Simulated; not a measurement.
# Pt4In4, PBE: a self-consistent calculation at fixed positions

Program: an electronic-structure code (development build), plane waves with its own PAW datasets. The cell is a known structure type with other elements put in, at an estimated volume. It was generated, and needn't be a real material.

## Input

Lengths are in Å, energies in eV and positions fractional. Keys for the starting density, mixing and convergence are left out.

```yaml
crystal:
  lattice:
    - [6.181013, 0.0, 0.0]
    - [0.0, 3.995664, 0.0]
    - [0.0, 0.0, 6.5755]
  atoms:
    - { symbol: Pt, position: [0.9995, 0.25, 0.1908] }
    - { symbol: Pt, position: [0.5005, 0.75, 0.6908] }
    - { symbol: Pt, position: [0.4995, 0.25, 0.3092] }
    - { symbol: Pt, position: [0.0005, 0.75, 0.8092] }
    - { symbol: In, position: [0.185, 0.25, 0.59] }
    - { symbol: In, position: [0.315, 0.75, 0.09] }
    - { symbol: In, position: [0.685, 0.25, 0.91] }
    - { symbol: In, position: [0.815, 0.75, 0.41] }
kpoints:
  mp_grid: { grid: [3, 5, 3], shift: [0.0, 0.0, 0.0] }
magnetization:
  spin_polarized: false
scf:
  occupations: { method: fermi_dirac, width: 0.0237 }
  lower_state_search: "off"
hamiltonian:
  pseudopotentials: { kind: paw }
  xc: pbe
basis:
  ecutwfc: 420
```

## Result

- Free energy: -72486.5406 eV per cell, -9060.8176 eV per atom (its zero depends on the PAW datasets)
- Energy extrapolated to zero smearing: -72486.5351 eV per cell
- Valence electrons: 124
- k-points at the start of the run: 12
- Spin: not polarised

Electrons near each atom are the smooth valence density's integral over a sphere (radii in Å: Pt 1.40, In 1.40). The spheres may overlap, only waves up to 11 Å⁻¹ are summed, and the values aren't ionic charges.

| Atom | Electrons |
|---|---|
| Pt 1 | 16.95 |
| Pt 2 | 16.95 |
| Pt 3 | 16.95 |
| Pt 4 | 16.95 |
| In 5 | 11.56 |
| In 6 | 11.56 |
| In 7 | 11.56 |
| In 8 | 11.56 |

Long-wave Fourier components of the smooth valence density, as the integral over the cell of the density times exp(-iG·r), in electrons:

| h k l | d, Å | Re | Im |
|---|---|---|---|
| 1 0 1 | 4.504 | 7.45 | 0.00 |
| 1 0 -1 | 4.504 | 7.45 | 0.00 |
| 0 1 1 | 3.415 | -27.2 | 0.00 |
| 0 1 -1 | 3.415 | 27.2 | 0.00 |
| 0 0 2 | 3.288 | -20.8 | 0.00 |
| 2 0 0 | 3.091 | 23.5 | 0.00 |
| 1 1 1 | 2.989 | 23.3 | 0.00 |
| 1 1 -1 | 2.989 | 23.3 | 0.00 |
| 1 -1 1 | 2.989 | -23.3 | 0.00 |
| 1 -1 -1 | 2.989 | -23.3 | 0.00 |
| 1 0 2 | 2.903 | -24.1 | 0.00 |
| 1 0 -2 | 2.903 | 24.1 | 0.00 |
| 2 0 1 | 2.797 | 11.4 | 0.00 |
| 2 0 -1 | 2.797 | -11.4 | 0.00 |

This state isn't known to be the ground state.
